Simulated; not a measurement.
# Gd2CuN3, r2SCAN: a self-consistent calculation at fixed positions

Program: an electronic-structure code (development build), plane waves with its own PAW datasets. The cell is a known structure type with other elements put in, at an estimated volume. It was generated, and needn't be a real material.

## Input

Lengths are in Å, energies in eV and positions fractional. Keys for the starting density, mixing and convergence are left out.

```yaml
crystal:
  lattice:
    - [0.0, 3.40900492, 0.0]
    - [3.71129813, 0.0, 0.0]
    - [1.85564856, 1.70450296, -6.16585087]
  atoms:
    - { symbol: Gd, position: [0.35332, 0.35332, 0.29336] }
    - { symbol: Gd, position: [0.64668, 0.64668, 0.70664] }
    - { symbol: Cu, position: [0.0, 0.0, 0.0] }
    - { symbol: "N", position: [0.0, 0.5, 0.0] }
    - { symbol: "N", position: [0.1638, 0.1638, 0.6724] }
    - { symbol: "N", position: [0.8362, 0.8362, 0.3276] }
kpoints:
  mp_grid: { grid: [6, 5, 3], shift: [0.5, 0.5, 0.5] }
magnetization:
  spin_polarized: false
scf:
  occupations: { method: cold, width: 0.2052 }
hamiltonian:
  pseudopotentials: { kind: paw }
  xc: r2scan
basis:
  ecutwfc: 500
```

## Result

- Free energy: -26467.2504 eV per cell, -4411.2084 eV per atom (its zero depends on the PAW datasets)
- Energy extrapolated to zero smearing: -26467.2596 eV per cell
- Valence electrons: 70
- k-points at the start of the run: 45
- Spin: not polarised

Electrons near each atom are the smooth valence density's integral over a sphere (radii in Å: Gd 1.40, Cu 1.40, N 1.02). The spheres may overlap, only waves up to 11 Å⁻¹ are summed, and the values aren't ionic charges.

| Atom | Electrons |
|---|---|
| Gd 1 | 15.94 |
| Gd 2 | 15.94 |
| Cu 3 | 19.55 |
| N 4 | 4.97 |
| N 5 | 4.79 |
| N 6 | 4.79 |

Long-wave Fourier components of the smooth valence density, as its integral over the cell times exp(-iG·r), in electrons:

| h k l | d, Å | Re | Im |
|---|---|---|---|
| 0 0 1 | 6.166 | 9.55 | 0.00 |
| 0 1 0 | 3.554 | 1.09 | 0.00 |
| 0 1 1 | 3.554 | 1.11 | 0.00 |
| 1 0 0 | 3.286 | 8.91 | 0.00 |
| 1 0 1 | 3.286 | 8.91 | 0.00 |
| 0 0 2 | 3.083 | -4.18 | 0.00 |
| 0 1 -1 | 2.755 | 22.3 | 0.00 |
| 0 1 2 | 2.755 | 22.3 | 0.00 |
| 1 0 2 | 2.624 | 27.7 | 0.00 |
| 1 0 -1 | 2.624 | 27.7 | 0.00 |
| 1 -1 0 | 2.511 | 33.7 | 0.00 |
| 1 1 1 | 2.511 | 33.7 | 0.00 |
| 1 1 0 | 2.325 | 3.16 | 0.00 |
| 1 -1 1 | 2.325 | 3.17 | 0.00 |

This state isn't known to be the ground state.
